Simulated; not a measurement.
# Rh10Ti4, r2SCAN: a self-consistent calculation at fixed positions

Program: an electronic-structure code (development build), plane waves with its own PAW datasets. The cell is a known structure type with other elements put in, then strained and with its atoms displaced. It was generated, and needn't be a real material.

## Input

Lengths are in Å, energies in eV and positions fractional. Keys for the starting density, mixing and convergence are left out.

```yaml
crystal:
  lattice:
    - [8.308615, 0.003492, -0.100352]
    - [0.003492, 8.309533, 0.015504]
    - [-0.030072, 0.004646, 2.538494]
  atoms:
    - { symbol: Rh, position: [0.009885, 0.486634, 0.906237] }
    - { symbol: Rh, position: [0.481643, 0.00357, 0.97659] }
    - { symbol: Ti, position: [0.186663, 0.672203, 0.564314] }
    - { symbol: Ti, position: [0.311788, 0.167752, 0.414958] }
    - { symbol: Ti, position: [0.812843, 0.319081, 0.530708] }
    - { symbol: Ti, position: [0.66133, 0.827878, 0.523663] }
    - { symbol: Rh, position: [0.079422, 0.21, 0.931152] }
    - { symbol: Rh, position: [0.78423, 0.065631, 0.989787] }
    - { symbol: Rh, position: [0.948366, 0.803909, 0.986181] }
    - { symbol: Rh, position: [0.211083, 0.940464, 0.923536] }
    - { symbol: Rh, position: [0.571338, 0.301314, 0.988774] }
    - { symbol: Rh, position: [0.294671, 0.431879, 0.036642] }
    - { symbol: Rh, position: [0.44317, 0.708262, 0.975577] }
    - { symbol: Rh, position: [0.729686, 0.555879, 0.907365] }
kpoints:
  mp_grid: { grid: [2, 2, 7], shift: [0.5, 0.0, 0.5] }
magnetization:
  spin_polarized: false
scf:
  occupations: { method: gaussian, width: 0.053 }
  lower_state_search: "off"
hamiltonian:
  pseudopotentials: { kind: paw }
  xc: r2scan
basis:
  ecutwfc: 500
```

## Result

- Free energy: -74165.7017 eV per cell, -5297.5501 eV per atom (its zero depends on the PAW datasets)
- Energy extrapolated to zero smearing: -74165.6922 eV per cell
- Valence electrons: 218
- k-points at the start of the run: 14
- Spin: not polarised

Electrons near each atom are the smooth valence density's integral over a sphere (radii in Å: Rh 1.40, Ti 1.40). The spheres may overlap, only waves up to 11 Å⁻¹ are summed, and the values aren't ionic charges.

| Atom | Electrons |
|---|---|
| Rh 1 | 17.17 |
| Rh 2 | 17.28 |
| Ti 3 | 11.98 |
| Ti 4 | 12.39 |
| Ti 5 | 12.22 |
| Ti 6 | 11.88 |
| Rh 7 | 17.02 |
| Rh 8 | 16.82 |
| Rh 9 | 16.68 |
| Rh 10 | 17.11 |
| Rh 11 | 16.88 |
| Rh 12 | 16.93 |
| Rh 13 | 16.93 |
| Rh 14 | 16.89 |

Long-wave Fourier components of the smooth valence density, as its integral over the cell times exp(-iG·r), in electrons:

| h k l | d, Å | Re | Im |
|---|---|---|---|
| 0 1 0 | 8.309 | 0.92 | -3.64 |
| 1 0 0 | 8.307 | -0.81 | -4.26 |
| 1 1 0 | 5.877 | -9.27 | -4.20 |
| 1 -1 0 | 5.872 | -10.8 | -1.41 |
| 0 2 0 | 4.155 | -0.80 | 4.69 |
| 2 0 0 | 4.153 | -8.91 | -2.23 |
| 1 2 0 | 3.717 | -0.85 | 0.86 |
| 2 1 0 | 3.716 | -2.96 | 7.40 |
| 1 -2 0 | 3.715 | 2.73 | -1.47 |
| 2 -1 0 | 3.714 | 4.42 | -5.07 |
| 2 2 0 | 2.939 | -16.9 | 12.5 |
| 2 -2 0 | 2.936 | -22.2 | -0.23 |
| 0 3 0 | 2.770 | -0.18 | -3.41 |
| 3 0 0 | 2.769 | -1.36 | -5.78 |

This state isn't known to be the ground state.
